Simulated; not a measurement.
# HfKO6Li6, BLYP: a self-consistent calculation at fixed positions

Program: an electronic-structure code (development build), plane waves with its own PAW datasets. The cell is a known structure type with other elements put in, at an estimated volume. It was generated, and needn't be a real material.

## Input

Lengths are in Å, energies in eV and positions fractional. Keys for the starting density, mixing and convergence are left out.

```yaml
crystal:
  lattice:
    - [4.07163, 2.350757, 2.352537]
    - [-4.07163, 2.350757, 2.352537]
    - [0.0, -4.701514, 2.352537]
  atoms:
    - { symbol: Hf, position: [0.0, 0.0, 0.0] }
    - { symbol: K, position: [0.5, 0.5, 0.5] }
    - { symbol: O, position: [0.2781, 0.9103, 0.2781] }
    - { symbol: O, position: [0.2781, 0.2781, 0.9103] }
    - { symbol: O, position: [0.9103, 0.2781, 0.2781] }
    - { symbol: O, position: [0.7219, 0.0897, 0.7219] }
    - { symbol: O, position: [0.0897, 0.7219, 0.7219] }
    - { symbol: O, position: [0.7219, 0.7219, 0.0897] }
    - { symbol: Li, position: [0.6549, 0.3451, 0.0] }
    - { symbol: Li, position: [0.0, 0.6549, 0.3451] }
    - { symbol: Li, position: [0.3451, 0.0, 0.6549] }
    - { symbol: Li, position: [0.3451, 0.6549, 0.0] }
    - { symbol: Li, position: [0.0, 0.3451, 0.6549] }
    - { symbol: Li, position: [0.6549, 0.0, 0.3451] }
kpoints:
  mp_grid: { grid: [4, 4, 4], shift: [0.0, 0.0, 0.0] }
magnetization:
  spin_polarized: false
scf:
  occupations: { method: fermi_dirac, width: 0.0187 }
  lower_state_search: "off"
hamiltonian:
  pseudopotentials: { kind: paw }
  xc: blyp
basis:
  ecutwfc: 420
```

## Result

- Free energy: -21950.7901 eV per cell, -1567.9136 eV per atom (its zero depends on the PAW datasets)
- Energy extrapolated to zero smearing: -21950.7847 eV per cell
- Valence electrons: 89
- k-points at the start of the run: 13
- Spin: not polarised

Electrons near each atom are the smooth valence density's integral over a sphere (radii in Å: Hf 1.40, K 1.40, O 0.95, Li 1.40). The spheres may overlap, only waves up to 11 Å⁻¹ are summed, and the values aren't ionic charges.

| Atom | Electrons |
|---|---|
| Hf 1 | 24.68 |
| K 2 | 7.89 |
| O 3 | 5.76 |
| O 4 | 5.76 |
| O 5 | 5.76 |
| O 6 | 5.76 |
| O 7 | 5.76 |
| O 8 | 5.76 |
| Li 9 | 4.24 |
| Li 10 | 4.24 |
| Li 11 | 4.24 |
| Li 12 | 4.24 |
| Li 13 | 4.24 |
| Li 14 | 4.24 |

Long-wave Fourier components of the smooth valence density, as its integral over the cell times exp(-iG·r), in electrons:

| h k l | d, Å | Re | Im |
|---|---|---|---|
| 0 0 1 | 4.989 | 19.8 | 0.00 |
| 0 1 0 | 4.989 | 19.8 | 0.00 |
| 1 0 0 | 4.989 | 19.8 | 0.00 |
| 0 1 -1 | 4.072 | 16.3 | 0.00 |
| 1 0 -1 | 4.072 | 16.3 | 0.00 |
| 1 -1 0 | 4.072 | 16.3 | 0.00 |
| 1 0 1 | 3.156 | 21.0 | 0.00 |
| 1 1 0 | 3.156 | 21.0 | 0.00 |
| 0 1 1 | 3.156 | 21.0 | 0.00 |
| 1 1 -1 | 3.154 | 24.0 | 0.00 |
| 1 -1 1 | 3.154 | 24.0 | 0.00 |
| 1 -1 -1 | 3.154 | 24.0 | 0.00 |
| 0 0 2 | 2.494 | 8.72 | 0.00 |
| 0 2 0 | 2.494 | 8.72 | 0.00 |

This state isn't known to be the ground state.
